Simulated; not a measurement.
# WZn, PBE: a self-consistent calculation at fixed positions

Program: an electronic-structure code (development build), plane waves with its own PAW datasets. The cell is a known structure type with other elements put in, at an estimated volume. It was generated, and needn't be a real material.

## Input

Lengths are in Å, energies in eV and positions fractional. Keys for the starting density, mixing and convergence are left out.

```yaml
crystal:
  lattice:
    - [0.0, 2.59565345, 2.59565345]
    - [2.59565345, 0.0, 2.59565345]
    - [2.59565345, 2.59565345, 0.0]
  atoms:
    - { symbol: W, position: [0.0, 0.0, 0.0], spin: 1, spin_axis: [1.0, 0.0, 0.0] }
    - { symbol: Zn, position: [0.5, 0.5, 0.5] }
kpoints:
  mp_grid: { grid: [6, 6, 6], shift: [0.0, 0.0, 0.0] }
magnetization:
  noncollinear: true
  spin_orbit: false
  spin_spiral: { q: [0.125, 0.0, 0.0] }
scf:
  occupations: { method: fermi_dirac, width: 0.035 }
hamiltonian:
  pseudopotentials: { kind: paw }
  xc: pbe
basis:
  ecutwfc: 420
```

## Result

- Free energy: -13701.4316 eV per cell, -6850.7158 eV per atom (its zero depends on the PAW datasets)
- Energy extrapolated to zero smearing: -13701.4294 eV per cell
- Valence electrons: 26
- k-points at the start of the run: 32
- Spin: spinor wavefunctions, with every site's spin moment under 0.01 μB

Electrons near each atom are the smooth valence density's integral over a sphere (radii in Å: W 1.40, Zn 1.40). The spheres may overlap, only waves up to 11 Å⁻¹ are summed, and the values aren't ionic charges.

| Atom | Electrons |
|---|---|
| W 1 | 12.19 |
| Zn 2 | 11.77 |

Long-wave Fourier components of the smooth valence density, as its integral over the cell times exp(-iG·r), in electrons:

| h k l | d, Å | Re | Im |
|---|---|---|---|
| 0 0 1 | 2.997 | -1.21 | 0.00 |
| 0 1 0 | 2.997 | -1.21 | 0.00 |
| 1 0 0 | 2.997 | -1.21 | 0.00 |
| 1 1 1 | 2.997 | -1.21 | 0.00 |
| 0 1 1 | 2.596 | 13.7 | 0.00 |
| 1 0 1 | 2.596 | 13.7 | 0.00 |
| 1 1 0 | 2.596 | 13.7 | 0.00 |
| 0 1 -1 | 1.835 | 9.13 | 0.00 |
| 1 0 -1 | 1.835 | 9.14 | 0.00 |
| 1 1 2 | 1.835 | 9.13 | 0.00 |
| 1 2 1 | 1.835 | 9.13 | 0.00 |
| 1 -1 0 | 1.835 | 9.14 | 0.00 |
| 2 1 1 | 1.835 | 9.14 | 0.00 |
| 0 1 2 | 1.565 | -2.83 | 0.00 |

This state isn't known to be the ground state.
